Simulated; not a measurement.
# MoRb2Br4O2, PBE +U: a self-consistent calculation at fixed positions

Program: an electronic-structure code (development build), plane waves with its own PAW datasets. The cell is a known structure type with other elements put in, at an estimated volume. It was generated, and needn't be a real material.

## Input

Lengths are in Å, energies in eV and positions fractional. Keys for the starting density, mixing and convergence are left out.

```yaml
crystal:
  lattice:
    - [5.746541, 3.80343, 0.0]
    - [5.746541, -3.80343, 0.0]
    - [0.48028, 0.0, -5.535217]
  atoms:
    - { symbol: Mo, position: [0.5, 0.5, 0.5], spin: 2.0 }
    - { symbol: Rb, position: [0.84529, 0.84529, 0.79081] }
    - { symbol: Rb, position: [0.15471, 0.15471, 0.20919] }
    - { symbol: Br, position: [0.86646, 0.35472, 0.72418] }
    - { symbol: Br, position: [0.64528, 0.13354, 0.27582] }
    - { symbol: Br, position: [0.13354, 0.64528, 0.27582] }
    - { symbol: Br, position: [0.35472, 0.86646, 0.72418] }
    - { symbol: O, position: [0.3844, 0.3844, 0.7323] }
    - { symbol: O, position: [0.6156, 0.6156, 0.2677] }
kpoints:
  mp_grid: { grid: [3, 3, 3], shift: [0.0, 0.0, 0.0] }
magnetization:
  spin_polarized: true
scf:
  occupations: { method: fermi_dirac, width: 0.0739 }
hamiltonian:
  pseudopotentials: { kind: paw }
  xc: pbe
  hubbard:
    sites: [{ species: Mo, l: d, u_eff: 0.97 }]
    projectors: all-electron-ortho-atomic
basis:
  ecutwfc: 420
```

## Result

- Free energy: -23763.2730 eV per cell, -2640.3637 eV per atom (its zero depends on the PAW datasets)
- Energy extrapolated to zero smearing: -23763.2622 eV per cell
- Valence electrons: 72
- k-points at the start of the run: 10
- Spin: collinear, with every site's spin moment under 0.01 μB

Electrons near each atom are the smooth valence density's integral over a sphere (radii in Å: Mo 1.40, Rb 1.40, Br 1.40, O 0.95). The spheres may overlap, only waves up to 11 Å⁻¹ are summed, and the values aren't ionic charges.

| Atom | Electrons |
|---|---|
| Mo 1 | 13.27 |
| Rb 2 | 7.46 |
| Rb 3 | 7.46 |
| Br 4 | 6.07 |
| Br 5 | 6.07 |
| Br 6 | 6.07 |
| Br 7 | 6.07 |
| O 8 | 5.64 |
| O 9 | 5.64 |

Eigenvalues of the Hubbard occupation matrices (spin up; spin down):

- Mo 1 4d: 0.30 0.45 0.45 0.48 0.48; 0.30 0.45 0.45 0.48 0.48

Long-wave Fourier components of the smooth valence density, as its integral over the cell times exp(-iG·r), in electrons:

| h k l | d, Å | Re | Im |
|---|---|---|---|
| 0 1 0 | 6.336 | -11.5 | 0.00 |
| 1 0 0 | 6.336 | -11.5 | 0.00 |
| 1 1 0 | 5.725 | 11.6 | 0.00 |
| 0 0 1 | 5.535 | -12.5 | 0.00 |
| 0 1 1 | 4.271 | 10.3 | 0.00 |
| 1 0 1 | 4.271 | 10.3 | 0.00 |
| 1 1 1 | 4.163 | -14.8 | 0.00 |
| 0 1 -1 | 4.073 | 13.6 | 0.00 |
| 1 0 -1 | 4.073 | 13.6 | 0.00 |
| 1 1 -1 | 3.818 | -6.60 | 0.00 |
| 1 -1 0 | 3.803 | 13.7 | 0.00 |
| 1 2 0 | 3.411 | -12.5 | 0.00 |
| 2 1 0 | 3.411 | -12.5 | 0.00 |
| 0 2 0 | 3.168 | 3.42 | 0.00 |

This state isn't known to be the ground state.
